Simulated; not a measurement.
# Ag12K4Se8, PBE: a self-consistent calculation at fixed positions

Program: an electronic-structure code (development build), plane waves with its own PAW datasets. The cell is strained, with displaced atoms. It was generated, and needn't be a real material.

## Input

Lengths are in Å, energies in eV and positions fractional. Keys for the starting density, mixing and convergence are left out.

```yaml
crystal:
  lattice:
    - [-0.115181, 8.620619, -0.161598]
    - [8.16277, -2.264254, -0.18311]
    - [3.91262, 0.096019, -7.839191]
  atoms:
    - { symbol: Ag, position: [0.349521, 0.371651, 0.548918] }
    - { symbol: Ag, position: [0.80397, 0.380737, 0.569926] }
    - { symbol: Ag, position: [0.174608, 0.596824, 0.445109] }
    - { symbol: Ag, position: [0.636865, 0.627419, 0.45641] }
    - { symbol: K, position: [0.074627, 0.270116, 0.915127] }
    - { symbol: K, position: [0.581084, 0.263621, 0.954129] }
    - { symbol: K, position: [0.445171, 0.76065, 0.0219] }
    - { symbol: K, position: [0.940443, 0.695617, 0.075276] }
    - { symbol: Ag, position: [0.273808, 0.188452, 0.351467] }
    - { symbol: Ag, position: [0.818037, 0.188296, 0.341218] }
    - { symbol: Ag, position: [0.217084, 0.798939, 0.646033] }
    - { symbol: Ag, position: [0.681196, 0.795389, 0.659289] }
    - { symbol: Se, position: [0.212978, 0.029206, 0.79022] }
    - { symbol: Se, position: [0.737727, 0.008996, 0.81575] }
    - { symbol: Se, position: [0.215431, 0.951865, 0.208771] }
    - { symbol: Se, position: [0.753877, 0.975035, 0.225749] }
    - { symbol: Se, position: [0.099343, 0.439851, 0.277535] }
    - { symbol: Se, position: [0.61969, 0.377859, 0.257751] }
    - { symbol: Se, position: [0.369572, 0.574424, 0.696002] }
    - { symbol: Se, position: [0.902389, 0.61282, 0.671902] }
    - { symbol: Ag, position: [0.018334, 0.096159, 0.630644] }
    - { symbol: Ag, position: [0.552095, 0.10522, 0.596482] }
    - { symbol: Ag, position: [0.474877, 0.891736, 0.378711] }
    - { symbol: Ag, position: [0.982697, 0.863221, 0.410298] }
kpoints:
  mp_grid: { grid: [3, 3, 3], shift: [0.0, 0.0, 0.0] }
magnetization:
  spin_polarized: false
scf:
  occupations: { method: gaussian, width: 0.0256 }
  lower_state_search: "off"
hamiltonian:
  pseudopotentials: { kind: paw }
  xc: pbe
basis:
  ecutwfc: 420
```

## Result

- Free energy: -140995.6765 eV per cell, -5874.8199 eV per atom (its zero depends on the PAW datasets)
- Energy extrapolated to zero smearing: -140995.6765 eV per cell
- Valence electrons: 392
- k-points at the start of the run: 14
- Spin: not polarised

Electrons near each atom are the smooth valence density's integral over a sphere (radii in Å: Ag 1.40, K 1.40, Se 1.40). The spheres may overlap, only waves up to 11 Å⁻¹ are summed, and the values aren't ionic charges.

| Atom | Electrons |
|---|---|
| Ag 1 | 18.20 |
| Ag 2 | 18.13 |
| Ag 3 | 18.24 |
| Ag 4 | 18.15 |
| K 5 | 7.87 |
| K 6 | 7.84 |
| K 7 | 7.89 |
| K 8 | 7.91 |
| Ag 9 | 17.98 |
| Ag 10 | 18.25 |
| Ag 11 | 18.12 |
| Ag 12 | 18.06 |
| Se 13 | 15.23 |
| Se 14 | 15.11 |
| Se 15 | 15.15 |
| Se 16 | 15.22 |
| Se 17 | 15.14 |
| Se 18 | 14.97 |
| Se 19 | 15.14 |
| Se 20 | 15.33 |
| Ag 21 | 18.26 |
| Ag 22 | 18.11 |
| Ag 23 | 18.15 |
| Ag 24 | 18.45 |

Long-wave Fourier components of the smooth valence density, as its integral over the cell times exp(-iG·r), in electrons:

| h k l | d, Å | Re | Im |
|---|---|---|---|
| 1 0 0 | 8.157 | 3.14 | 0.52 |
| 0 0 1 | 7.724 | -131 | 1.37 |
| 0 1 1 | 7.222 | -1.12 | -6.45 |
| 0 1 0 | 7.173 | 30.8 | 6.00 |
| 1 -1 0 | 6.536 | -3.29 | 5.39 |
| 1 0 1 | 6.158 | 2.56 | -0.29 |
| 1 -1 -1 | 5.917 | 1.80 | -12.5 |
| 1 0 -1 | 5.184 | 3.21 | 6.04 |
| 1 1 1 | 5.010 | 2.85 | -3.58 |
| 1 1 0 | 4.687 | 8.56 | 6.45 |
| 1 -1 1 | 4.395 | -6.76 | 11.1 |
| 0 1 2 | 4.367 | -19.2 | 23.8 |
| 0 1 -1 | 4.335 | 35.6 | -7.89 |
| 2 -1 0 | 4.173 | -17.7 | -21.4 |

This state isn't known to be the ground state.
